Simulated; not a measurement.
# PbPt3, r2SCAN0: a self-consistent calculation at fixed positions

Program: an electronic-structure code (development build), plane waves with its own PAW datasets. The cell is a known structure type with other elements put in, at an estimated volume. It was generated, and needn't be a real material.

## Input

Lengths are in Å, energies in eV and positions fractional. Keys for the starting density, mixing and convergence are left out.

```yaml
crystal:
  lattice:
    - [4.129385, 0.0, 0.0]
    - [0.0, 4.129385, 0.0]
    - [0.0, 0.0, 4.129385]
  atoms:
    - { symbol: Pb, position: [0.0, 0.0, 0.0] }
    - { symbol: Pt, position: [0.0, 0.5, 0.5] }
    - { symbol: Pt, position: [0.5, 0.0, 0.5] }
    - { symbol: Pt, position: [0.5, 0.5, 0.0] }
kpoints:
  mp_grid: { grid: [3, 3, 3], shift: [0, 0, 0] }
magnetization:
  spin_polarized: false
scf:
  occupations: { method: fermi_dirac }
hamiltonian:
  pseudopotentials: { kind: paw }
  xc: r2scan0
basis:
  ecutwfc: 500
```

## Result

The hybrid ran on the mesh above. Its free energy and density were then corrected to a 4×4×4 mesh, by adding the change that an r2SCAN run showed between the two meshes.

- Free energy: -49518.6878 eV per cell, -12379.6719 eV per atom (its zero depends on the PAW datasets)
- Valence electrons: 68
- k-points at the start of the run: 4
- Spin: not polarised

Electrons near each atom are the smooth valence density's integral over a sphere (radii in Å: Pb 1.40, Pt 1.40). The spheres may overlap, only waves up to 11 Å⁻¹ are summed, and the values aren't ionic charges.

| Atom | Electrons |
|---|---|
| Pb 1 | 12.06 |
| Pt 2 | 16.98 |
| Pt 3 | 16.98 |
| Pt 4 | 16.98 |

Long-wave Fourier components of the smooth valence density, as its integral over the cell times exp(-iG·r), in electrons:

| h k l | d, Å | Re | Im |
|---|---|---|---|
| 0 0 1 | 4.129 | -4.00 | 0.00 |
| 0 1 0 | 4.129 | -4.00 | 0.00 |
| 1 0 0 | 4.129 | -4.00 | 0.00 |
| 0 1 1 | 2.920 | -3.37 | 0.00 |
| 0 1 -1 | 2.920 | -3.37 | 0.00 |
| 1 0 1 | 2.920 | -3.37 | 0.00 |
| 1 0 -1 | 2.920 | -3.37 | 0.00 |
| 1 1 0 | 2.920 | -3.37 | 0.00 |
| 1 -1 0 | 2.920 | -3.37 | 0.00 |
| 1 1 1 | 2.384 | 30.8 | 0.00 |
| 1 1 -1 | 2.384 | 30.8 | 0.00 |
| 1 -1 1 | 2.384 | 30.8 | 0.00 |
| 1 -1 -1 | 2.384 | 30.8 | 0.00 |
| 0 0 2 | 2.065 | 24.8 | 0.00 |

This state isn't known to be the ground state.
